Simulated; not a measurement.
# Cu, PBE: a self-consistent calculation at fixed positions

Program: an electronic-structure code (development build), plane waves with its own PAW datasets. The cell is a known structure type with other elements put in, then strained and with its atoms displaced. It was generated, and needn't be a real material.

## Input

Lengths are in Å, energies in eV and positions fractional. Keys for the starting density, mixing and convergence are left out.

```yaml
crystal:
  lattice:
    - [0.057569, 1.709595, 1.747839]
    - [1.861149, -0.036393, 1.8418]
    - [1.814577, 1.756984, 0.01018]
  atoms:
    - { symbol: Cu, position: [0.967719, 0.011988, 0.009602] }
kpoints:
  mp_grid: { grid: [9, 8, 9], shift: [0.0, 0.5, 0.0] }
magnetization:
  spin_polarized: false
scf:
  occupations: { method: methfessel_paxton, width: 0.0222 }
  lower_state_search: "off"
hamiltonian:
  pseudopotentials: { kind: paw }
  xc: pbe
basis:
  ecutwfc: 420
```

## Result

- Free energy: -6625.1438 eV per cell, -6625.1438 eV per atom (its zero depends on the PAW datasets)
- Energy extrapolated to zero smearing: -6625.1438 eV per cell
- Valence electrons: 19
- k-points at the start of the run: 324
- Spin: not polarised

Electrons near each atom are the smooth valence density's integral over a sphere (radii in Å: Cu 1.40). The spheres may overlap, only waves up to 11 Å⁻¹ are summed, and the values aren't ionic charges.

| Atom | Electrons |
|---|---|
| Cu 1 | 18.95 |

Long-wave Fourier components of the smooth valence density, as its integral over the cell times exp(-iG·r), in electrons:

| h k l | d, Å | Re | Im |
|---|---|---|---|
| 0 1 0 | 2.126 | 11.8 | -0.89 |
| 1 1 1 | 2.068 | 11.6 | 0.78 |
| 0 0 1 | 2.055 | 11.6 | -0.70 |
| 1 0 0 | 1.982 | 11.0 | 2.27 |
| 0 1 1 | 1.807 | 10.3 | -1.41 |
| 1 1 0 | 1.786 | 10.2 | 1.31 |
| 1 0 1 | 1.750 | 10.0 | 1.44 |
| 1 2 1 | 1.309 | 7.17 | -0.06 |
| 0 1 -1 | 1.281 | 6.94 | -0.10 |
| 1 1 2 | 1.262 | 6.79 | 0.05 |
| 1 -1 0 | 1.252 | 6.45 | 1.84 |
| 1 0 -1 | 1.235 | 6.33 | 1.71 |
| 2 1 1 | 1.221 | 6.20 | 1.72 |
| 1 2 0 | 1.108 | 5.38 | 0.28 |

This state isn't known to be the ground state.
